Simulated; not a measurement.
# TiSe2, a composed functional: a self-consistent calculation at fixed positions

Program: an electronic-structure code (development build), plane waves with its own PAW datasets. The cell is a crystal's, with a point defect. It was generated, and needn't be a real material.

## Input

Lengths are in Å, energies in eV and positions fractional. Keys for the starting density, mixing and convergence are left out.

```yaml
crystal:
  lattice:
    - [-3.296152, 0.062865, 0.069591]
    - [1.400502, 0.037433, 12.125619]
    - [1.593223, 2.798094, -0.017905]
  atoms:
    - { symbol: Ti, position: [0.98868, 0.013792, 0.001665] }
    - { symbol: Se, position: [0.298266, 0.866913, 0.742689] }
    - { symbol: Se, position: [0.445366, 0.119926, 0.668096] }
kpoints:
  mp_grid: { grid: [4, 1, 4], shift: [0, 0, 0] }
magnetization:
  spin_polarized: false
scf:
  occupations: { method: fermi_dirac, width: 0.0168 }
hamiltonian:
  pseudopotentials: { kind: paw }
  xc:
    exchange: hjs_pbesol
    correlation: pbesol
    exx: { coeff: 0.298, omega: 0.3 }
basis:
  ecutwfc: 420
```

## Result

The hybrid ran on the mesh above. Its free energy and density were then corrected to a 6×2×6 mesh, by adding the change that a PBEsol run showed between the two meshes.

- Free energy: -13366.1408 eV per cell, -4455.3803 eV per atom (its zero depends on the PAW datasets)
- Valence electrons: 44
- k-points at the start of the run: 10
- Spin: not polarised

Electrons near each atom are the smooth valence density's integral over a sphere (radii in Å: Ti 1.40, Se 1.40). The spheres may overlap, only waves up to 11 Å⁻¹ are summed, and the values aren't ionic charges.

| Atom | Electrons |
|---|---|
| Ti 1 | 11.57 |
| Se 2 | 15.03 |
| Se 3 | 15.57 |

Long-wave Fourier components of the smooth valence density, as its integral over the cell times exp(-iG·r), in electrons:

| h k l | d, Å | Re | Im |
|---|---|---|---|
| 0 1 0 | 12.152 | 33.3 | -0.07 |
| 0 2 0 | 6.076 | 9.64 | -1.81 |
| 0 3 0 | 4.051 | -9.79 | -4.55 |
| 0 4 0 | 3.038 | -14.8 | -6.06 |
| 1 0 0 | 2.887 | -6.19 | -13.2 |
| 1 -1 0 | 2.859 | -7.55 | -12.7 |
| 0 0 1 | 2.828 | 1.30 | 19.6 |
| 1 0 -1 | 2.790 | -1.10 | 14.4 |
| 1 -1 -1 | 2.772 | -2.85 | 19.4 |
| 1 1 0 | 2.761 | 2.51 | -4.86 |
| 0 1 1 | 2.761 | 1.26 | 16.0 |
| 0 1 -1 | 2.748 | 4.22 | -10.9 |
| 1 -2 0 | 2.690 | -0.14 | -4.21 |
| 1 1 -1 | 2.671 | 5.80 | 1.37 |

This state isn't known to be the ground state.
